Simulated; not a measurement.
# YLi, PBE: a self-consistent calculation at fixed positions

Program: an electronic-structure code (development build), plane waves with its own PAW datasets. The cell is a known structure type with other elements put in, then strained and with its atoms displaced. It was generated, and needn't be a real material.

## Input

Lengths are in Å, energies in eV and positions fractional. Keys for the starting density, mixing and convergence are left out.

```yaml
crystal:
  lattice:
    - [3.349734, -0.021376, -0.079015]
    - [-0.021376, 3.470634, 0.046179]
    - [-0.079015, 0.046179, 3.570603]
  atoms:
    - { symbol: "Y", position: [0.047288, 0.054826, 0.029599] }
    - { symbol: Li, position: [0.495505, 0.462902, 0.459795] }
kpoints:
  mp_grid: { grid: [5, 5, 5], shift: [0.5, 0.5, 0.0] }
magnetization:
  spin_polarized: false
scf:
  occupations: { method: fermi_dirac }
  lower_state_search: "off"
hamiltonian:
  pseudopotentials: { kind: paw }
  xc: pbe
basis:
  ecutwfc: 420
```

## Result

- Free energy: -4052.4948 eV per cell, -2026.2474 eV per atom (its zero depends on the PAW datasets)
- Energy extrapolated to zero smearing: -4052.4522 eV per cell
- Valence electrons: 14
- k-points at the start of the run: 63
- Spin: not polarised

Electrons near each atom are the smooth valence density's integral over a sphere (radii in Å: Y 1.40, Li 1.40). The spheres may overlap, only waves up to 11 Å⁻¹ are summed, and the values aren't ionic charges.

| Atom | Electrons |
|---|---|
| Y 1 | 8.96 |
| Li 2 | 3.00 |

Long-wave Fourier components of the smooth valence density, as its integral over the cell times exp(-iG·r), in electrons:

| h k l | d, Å | Re | Im |
|---|---|---|---|
| 0 0 1 | 3.567 | 4.11 | -1.66 |
| 0 1 0 | 3.470 | 3.71 | -2.50 |
| 1 0 0 | 3.347 | 3.58 | -1.74 |
| 0 1 1 | 2.520 | 5.08 | -1.35 |
| 1 0 -1 | 2.498 | 5.72 | -0.83 |
| 0 1 -1 | 2.456 | 5.64 | -0.68 |
| 1 -1 0 | 2.423 | 5.55 | -0.14 |
| 1 1 0 | 2.395 | 4.70 | -1.93 |
| 1 0 1 | 2.387 | 4.99 | -1.37 |
| 1 -1 -1 | 2.054 | 1.69 | 1.35 |
| 1 1 -1 | 2.002 | 1.17 | -1.30 |
| 1 1 1 | 1.975 | 0.67 | -2.79 |
| 1 -1 1 | 1.958 | 1.32 | -0.46 |
| 0 0 2 | 1.783 | 3.29 | -0.14 |

This state isn't known to be the ground state.
